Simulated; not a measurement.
# YCd3, PBE: a self-consistent calculation at fixed positions

Program: an electronic-structure code (development build), plane waves with its own PAW datasets. The cell is a crystal's, with a point defect. It was generated, and needn't be a real material.

## Input

Lengths are in Å, energies in eV and positions fractional. Keys for the starting density, mixing and convergence are left out.

```yaml
crystal:
  lattice:
    - [-0.020378, 3.645553, 3.690862]
    - [3.635058, -0.012708, 3.683192]
    - [3.613024, 3.615849, 0.009325]
  atoms:
    - { symbol: "Y", position: [0.219241, 0.271781, 0.265152] }
    - { symbol: Cd, position: [0.735913, 0.757756, 0.730239] }
    - { symbol: Cd, position: [0.011908, 0.977986, 0.985358] }
    - { symbol: Cd, position: [0.496391, 0.507737, 0.504881] }
kpoints:
  mp_grid: { grid: [4, 4, 4], shift: [0.5, 0.5, 0.5] }
magnetization:
  spin_polarized: false
scf:
  occupations: { method: fermi_dirac }
  lower_state_search: "off"
hamiltonian:
  pseudopotentials: { kind: paw }
  xc: pbe
basis:
  ecutwfc: 420
```

## Result

- Free energy: -28613.0022 eV per cell, -7153.2505 eV per atom (its zero depends on the PAW datasets)
- Energy extrapolated to zero smearing: -28612.9627 eV per cell
- Valence electrons: 71
- k-points at the start of the run: 32
- Spin: not polarised

Electrons near each atom are the smooth valence density's integral over a sphere (radii in Å: Y 1.40, Cd 1.40). The spheres may overlap, only waves up to 11 Å⁻¹ are summed, and the values aren't ionic charges.

| Atom | Electrons |
|---|---|
| Y 1 | 8.84 |
| Cd 2 | 18.68 |
| Cd 3 | 18.78 |
| Cd 4 | 18.77 |

Long-wave Fourier components of the smooth valence density, as the integral over the cell of the density times exp(-iG·r), in electrons:

| h k l | d, Å | Re | Im |
|---|---|---|---|
| 1 0 0 | 4.238 | -0.06 | 7.47 |
| 0 1 0 | 4.226 | -0.35 | 12.0 |
| 1 1 1 | 4.206 | 2.75 | -5.38 |
| 0 0 1 | 4.192 | -2.75 | 10.8 |
| 1 1 0 | 3.682 | 8.77 | -0.40 |
| 1 0 1 | 3.637 | 9.13 | -3.66 |
| 0 1 1 | 3.634 | 8.54 | 2.60 |
| 2 1 1 | 2.594 | 39.9 | 4.23 |
| 1 2 1 | 2.587 | 39.6 | 2.85 |
| 1 0 -1 | 2.586 | 39.9 | -0.57 |
| 1 -1 0 | 2.586 | 39.6 | 1.33 |
| 0 1 -1 | 2.582 | 40.0 | -1.90 |
| 1 1 2 | 2.556 | 38.9 | 4.69 |
| 2 1 0 | 2.220 | 0.47 | -6.99 |

This state isn't known to be the ground state.
